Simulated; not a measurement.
# Sc2Fe4, HSE06: a self-consistent calculation at fixed positions

Program: an electronic-structure code (development build), plane waves with its own PAW datasets. The cell is strained, with displaced atoms. It was generated, and needn't be a real material.

## Input

Lengths are in Å, energies in eV and positions fractional. Keys for the starting density, mixing and convergence are left out.

```yaml
crystal:
  lattice:
    - [-0.022468, 3.534741, 3.618572]
    - [3.501139, -0.002288, 3.598392]
    - [3.484635, 3.498057, 0.014217]
  atoms:
    - { symbol: Sc, position: [0.001784, 0.977443, 0.029624] }
    - { symbol: Sc, position: [0.255162, 0.25319, 0.251287] }
    - { symbol: Fe, position: [0.624499, 0.615807, 0.612696] }
    - { symbol: Fe, position: [0.120067, 0.640641, 0.639674] }
    - { symbol: Fe, position: [0.619079, 0.644492, 0.11654] }
    - { symbol: Fe, position: [0.660009, 0.107628, 0.61222] }
kpoints:
  mp_grid: { grid: [3, 3, 3], shift: [0, 0, 0] }
magnetization:
  spin_polarized: false
scf:
  occupations: { method: methfessel_paxton, width: 0.2035 }
hamiltonian:
  pseudopotentials: { kind: paw }
  xc: hse06
basis:
  ecutwfc: 420
```

## Result

The hybrid ran on the mesh above. Its free energy and density were then corrected to a 5×5×5 mesh, by adding the change that a PBE run showed between the two meshes.

- Free energy: -22181.8229 eV per cell, -3696.9705 eV per atom (its zero depends on the PAW datasets)
- Valence electrons: 86
- k-points at the start of the run: 14
- Spin: not polarised

Electrons near each atom are the smooth valence density's integral over a sphere (radii in Å: Sc 1.40, Fe 1.40). The spheres may overlap, only waves up to 11 Å⁻¹ are summed, and the values aren't ionic charges.

| Atom | Electrons |
|---|---|
| Sc 1 | 9.54 |
| Sc 2 | 9.51 |
| Fe 3 | 15.90 |
| Fe 4 | 15.92 |
| Fe 5 | 15.91 |
| Fe 6 | 15.92 |

Long-wave Fourier components of the smooth valence density, as the integral over the cell of the density times exp(-iG·r), in electrons:

| h k l | d, Å | Re | Im |
|---|---|---|---|
| 1 0 0 | 4.119 | -8.99 | 12.6 |
| 0 1 0 | 4.088 | -8.52 | 14.5 |
| 1 1 1 | 4.083 | -13.8 | -7.96 |
| 0 0 1 | 4.062 | -11.1 | 9.24 |
| 1 1 0 | 3.601 | 1.91 | 1.29 |
| 1 0 1 | 3.517 | -1.23 | -1.04 |
| 0 1 1 | 3.504 | -2.17 | -0.04 |
| 2 1 1 | 2.529 | 10.4 | -3.49 |
| 1 0 -1 | 2.513 | 10.1 | -4.09 |
| 1 2 1 | 2.509 | 10.3 | -6.97 |
| 0 1 -1 | 2.504 | 10.4 | 2.85 |
| 1 -1 0 | 2.496 | 10.9 | 2.17 |
| 1 1 2 | 2.469 | 10.0 | -5.99 |
| 2 1 0 | 2.170 | 15.9 | 20.0 |

This state isn't known to be the ground state. Spin polarisation was switched off, and a magnetic state may lie much lower.
